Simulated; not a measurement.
# Na2Au4O8, LDA: a self-consistent calculation at fixed positions

Program: an electronic-structure code (development build), plane waves with its own PAW datasets. The cell is a known structure type with other elements put in, at an estimated volume. It was generated, and needn't be a real material.

## Input

Lengths are in Å, energies in eV and positions fractional. Keys for the starting density, mixing and convergence are left out.

```yaml
crystal:
  lattice:
    - [0.0, 5.931386, 0.0]
    - [5.931386, 0.0, 0.0]
    - [2.965693, 2.965693, -4.975021]
  atoms:
    - { symbol: Na, position: [0.375, 0.125, 0.75] }
    - { symbol: Na, position: [0.625, 0.875, 0.25] }
    - { symbol: Au, position: [0.5, 0.5, 0.0] }
    - { symbol: Au, position: [0.0, 0.5, 0.5] }
    - { symbol: Au, position: [0.0, 0.5, 0.0] }
    - { symbol: Au, position: [0.0, 0.0, 0.5] }
    - { symbol: O, position: [0.3714, 0.4786, 0.35] }
    - { symbol: O, position: [0.9786, 0.2786, 0.85] }
    - { symbol: O, position: [0.7786, 0.1714, 0.35] }
    - { symbol: O, position: [0.6714, 0.8714, 0.85] }
    - { symbol: O, position: [0.6286, 0.5214, 0.65] }
    - { symbol: O, position: [0.0214, 0.7214, 0.15] }
    - { symbol: O, position: [0.2214, 0.8286, 0.65] }
    - { symbol: O, position: [0.3286, 0.1286, 0.15] }
kpoints:
  mp_grid: { grid: [4, 4, 4], shift: [0.0, 0.0, 0.0] }
magnetization:
  spin_polarized: false
scf:
  occupations: { method: fermi_dirac, width: 0.0125 }
  lower_state_search: "off"
hamiltonian:
  pseudopotentials: { kind: paw }
  xc: lda
basis:
  ecutwfc: 420
```

## Result

- Free energy: -58821.2624 eV per cell, -4201.5187 eV per atom (its zero depends on the PAW datasets)
- Energy extrapolated to zero smearing: -58821.2578 eV per cell
- Valence electrons: 142
- k-points at the start of the run: 14
- Spin: not polarised

Electrons near each atom are the smooth valence density's integral over a sphere (radii in Å: Na 1.40, Au 1.40, O 0.95). The spheres may overlap, only waves up to 11 Å⁻¹ are summed, and the values aren't ionic charges.

| Atom | Electrons |
|---|---|
| Na 1 | 8.39 |
| Na 2 | 8.39 |
| Au 3 | 18.30 |
| Au 4 | 18.30 |
| Au 5 | 18.30 |
| Au 6 | 18.30 |
| O 7 | 5.59 |
| O 8 | 5.59 |
| O 9 | 5.59 |
| O 10 | 5.59 |
| O 11 | 5.59 |
| O 12 | 5.59 |
| O 13 | 5.59 |
| O 14 | 5.59 |

Long-wave Fourier components of the smooth valence density, as its integral over the cell times exp(-iG·r), in electrons:

| h k l | d, Å | Re | Im |
|---|---|---|---|
| 0 1 0 | 5.095 | -20.2 | 0.00 |
| 0 1 1 | 5.095 | -20.2 | 0.00 |
| 1 0 0 | 5.095 | 20.2 | 0.00 |
| 1 0 1 | 5.095 | -20.2 | 0.00 |
| 1 1 0 | 3.207 | -8.87 | 0.00 |
| 1 1 2 | 3.207 | 8.87 | 0.00 |
| 1 -1 1 | 3.207 | 8.87 | 0.00 |
| 1 -1 -1 | 3.207 | -8.87 | 0.00 |
| 0 2 1 | 2.966 | -7.04 | 0.00 |
| 2 0 1 | 2.966 | 7.04 | 0.00 |
| 0 1 2 | 2.895 | -21.3 | 0.00 |
| 0 1 -1 | 2.895 | -21.3 | 0.00 |
| 1 0 2 | 2.895 | 21.3 | 0.00 |
| 1 0 -1 | 2.895 | -21.3 | 0.00 |

This state isn't known to be the ground state.
